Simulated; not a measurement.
# VBa7F16, r2SCAN: a self-consistent calculation at fixed positions

Program: an electronic-structure code (development build), plane waves with its own PAW datasets. The cell is a crystal's, with a point defect. It was generated, and needn't be a real material.

## Input

Lengths are in Å, energies in eV and positions fractional. Keys for the starting density, mixing and convergence are left out.

```yaml
crystal:
  lattice:
    - [0.0, 6.17776961, 6.17776961]
    - [6.17776961, 0.0, 6.17776961]
    - [6.17776961, 6.17776961, 0.0]
  atoms:
    - { symbol: V, position: [0.0, 0.0, 0.0] }
    - { symbol: Ba, position: [0.0, 0.0, 0.5] }
    - { symbol: Ba, position: [0.0, 0.5, 0.0] }
    - { symbol: Ba, position: [0.0, 0.5, 0.5] }
    - { symbol: Ba, position: [0.5, 0.0, 0.0] }
    - { symbol: Ba, position: [0.5, 0.0, 0.5] }
    - { symbol: Ba, position: [0.5, 0.5, 0.0] }
    - { symbol: Ba, position: [0.5, 0.5, 0.5] }
    - { symbol: F, position: [0.125, 0.125, 0.125] }
    - { symbol: F, position: [0.125, 0.125, 0.625] }
    - { symbol: F, position: [0.125, 0.625, 0.125] }
    - { symbol: F, position: [0.125, 0.625, 0.625] }
    - { symbol: F, position: [0.625, 0.125, 0.125] }
    - { symbol: F, position: [0.625, 0.125, 0.625] }
    - { symbol: F, position: [0.625, 0.625, 0.125] }
    - { symbol: F, position: [0.625, 0.625, 0.625] }
    - { symbol: F, position: [0.375, 0.375, 0.375] }
    - { symbol: F, position: [0.375, 0.375, 0.875] }
    - { symbol: F, position: [0.375, 0.875, 0.375] }
    - { symbol: F, position: [0.375, 0.875, 0.875] }
    - { symbol: F, position: [0.875, 0.375, 0.375] }
    - { symbol: F, position: [0.875, 0.375, 0.875] }
    - { symbol: F, position: [0.875, 0.875, 0.375] }
    - { symbol: F, position: [0.875, 0.875, 0.875] }
kpoints:
  mp_grid: { grid: [3, 3, 3], shift: [0.0, 0.0, 0.0] }
magnetization:
  spin_polarized: true
  initial_magnetization: 2.0
scf:
  occupations: { method: gaussian, width: 0.0316 }
hamiltonian:
  pseudopotentials: { kind: paw }
  xc: r2scan
basis:
  ecutwfc: 500
total_charge: 1
```

## Result

- Free energy: -57675.3388 eV per cell, -2403.1391 eV per atom (its zero depends on the PAW datasets)
- Energy extrapolated to zero smearing: -57675.3388 eV per cell
- Valence electrons: 194
- k-points at the start of the run: 4
- Spin: collinear
- Total spin moment of the cell: about -2.0 μB

Electrons near each atom are the smooth valence density's integral over a sphere (radii in Å: V 1.40, Ba 1.40, F 0.96). The spheres may overlap, only waves up to 11 Å⁻¹ are summed, and the values aren't ionic charges. The spin moments are the program's own, from other spheres that don't overlap.

| Atom | Electrons | Spin moment, μB |
|---|---|---|
| V 1 | 10.88 | -2.17 |
| Ba 2 | 7.34 | 0.00 |
| Ba 3 | 7.34 | 0.00 |
| Ba 4 | 7.34 | 0.00 |
| Ba 5 | 7.34 | 0.00 |
| Ba 6 | 7.34 | 0.00 |
| Ba 7 | 7.34 | 0.00 |
| Ba 8 | 7.34 | 0.00 |
| F 9 | 6.68 | 0.05 |
| F 10 | 6.68 | 0.05 |
| F 11 | 6.68 | 0.05 |
| F 12 | 6.73 | 0.00 |
| F 13 | 6.68 | 0.05 |
| F 14 | 6.73 | 0.00 |
| F 15 | 6.73 | 0.00 |
| F 16 | 6.73 | 0.00 |
| F 17 | 6.73 | 0.00 |
| F 18 | 6.73 | 0.00 |
| F 19 | 6.73 | 0.00 |
| F 20 | 6.68 | 0.05 |
| F 21 | 6.73 | 0.00 |
| F 22 | 6.68 | 0.05 |
| F 23 | 6.68 | 0.05 |
| F 24 | 6.68 | 0.05 |

Long-wave Fourier components of the smooth valence density, as its integral over the cell times exp(-iG·r), in electrons:

| h k l | d, Å | Re | Im |
|---|---|---|---|
| 1 1 1 | 7.133 | 3.29 | 0.00 |
| 0 0 1 | 7.133 | 3.29 | 0.00 |
| 0 1 0 | 7.133 | 3.29 | 0.00 |
| 1 0 0 | 7.133 | 3.29 | 0.00 |
| 0 1 1 | 6.178 | 3.63 | 0.00 |
| 1 0 1 | 6.178 | 3.63 | 0.00 |
| 1 1 0 | 6.178 | 3.63 | 0.00 |
| 1 1 2 | 4.368 | 3.96 | 0.00 |
| 1 -1 0 | 4.368 | 3.96 | 0.00 |
| 0 1 -1 | 4.368 | 3.96 | 0.00 |
| 1 0 -1 | 4.368 | 3.96 | 0.00 |
| 1 2 1 | 4.368 | 3.96 | 0.00 |
| 2 1 1 | 4.368 | 3.96 | 0.00 |
| 0 2 1 | 3.725 | 4.39 | 0.00 |

This state isn't known to be the ground state.
